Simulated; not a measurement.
# LuGe2Rh2, a composed functional: a self-consistent calculation at fixed positions

Program: an electronic-structure code (development build), plane waves with its own PAW datasets. The cell is a known structure type with other elements put in, then strained and with its atoms displaced. It was generated, and needn't be a real material.

## Input

Lengths are in Å, energies in eV and positions fractional. Keys for the starting density, mixing and convergence are left out.

```yaml
crystal:
  lattice:
    - [-0.0275, 4.144977, 0.0304]
    - [4.103183, -0.0275, 0.003965]
    - [2.03291, 2.020926, -5.141865]
  atoms:
    - { symbol: Lu, position: [0.983737, 0.025171, 0.971876] }
    - { symbol: Ge, position: [0.390552, 0.397506, 0.224095] }
    - { symbol: Ge, position: [0.621433, 0.605, 0.757238] }
    - { symbol: Rh, position: [0.747551, 0.265538, 0.511105] }
    - { symbol: Rh, position: [0.236195, 0.742, 0.487229] }
kpoints:
  mp_grid: { grid: [5, 5, 4], shift: [0.5, 0.0, 0.0] }
magnetization:
  spin_polarized: false
scf:
  occupations: { method: fermi_dirac }
  lower_state_search: "off"
hamiltonian:
  pseudopotentials: { kind: paw }
  xc:
    exchange: { pbe: { weight: 1.0, kappa: 0.618, mu: 0.1919 } }
    correlation: { pbe: { weight: 1.0, beta: 0.0551 } }
basis:
  ecutwfc: 420
```

## Result

- Free energy: -36032.0965 eV per cell, -7206.4193 eV per atom (its zero depends on the PAW datasets)
- Energy extrapolated to zero smearing: -36032.0549 eV per cell
- Valence electrons: 87
- k-points at the start of the run: 51
- Spin: not polarised

Electrons near each atom are the smooth valence density's integral over a sphere (radii in Å: Lu 1.40, Ge 1.40, Rh 1.40). The spheres may overlap, only waves up to 11 Å⁻¹ are summed, and the values aren't ionic charges.

| Atom | Electrons |
|---|---|
| Lu 1 | 22.80 |
| Ge 2 | 13.36 |
| Ge 3 | 13.52 |
| Rh 4 | 16.49 |
| Rh 5 | 16.46 |

Long-wave Fourier components of the smooth valence density, as the integral over the cell of the density times exp(-iG·r), in electrons:

| h k l | d, Å | Re | Im |
|---|---|---|---|
| 0 0 1 | 5.159 | -5.13 | 3.78 |
| 1 0 0 | 3.865 | 3.85 | 2.66 |
| 1 0 1 | 3.826 | -0.32 | 4.85 |
| 0 1 0 | 3.815 | -0.13 | -2.88 |
| 0 1 1 | 3.810 | 8.18 | -0.48 |
| 1 -1 0 | 2.935 | 14.4 | 2.21 |
| 1 1 1 | 2.897 | 15.1 | 1.61 |
| 1 0 -1 | 2.666 | 27.0 | -2.15 |
| 0 1 -1 | 2.638 | 24.1 | -5.81 |
| 0 1 2 | 2.633 | 22.8 | 4.40 |
| 1 0 2 | 2.628 | 28.2 | 8.00 |
| 0 0 2 | 2.579 | 15.6 | 3.53 |
| 1 -1 -1 | 2.561 | 34.2 | 2.53 |
| 1 -1 1 | 2.542 | 35.2 | 8.05 |

This state isn't known to be the ground state.
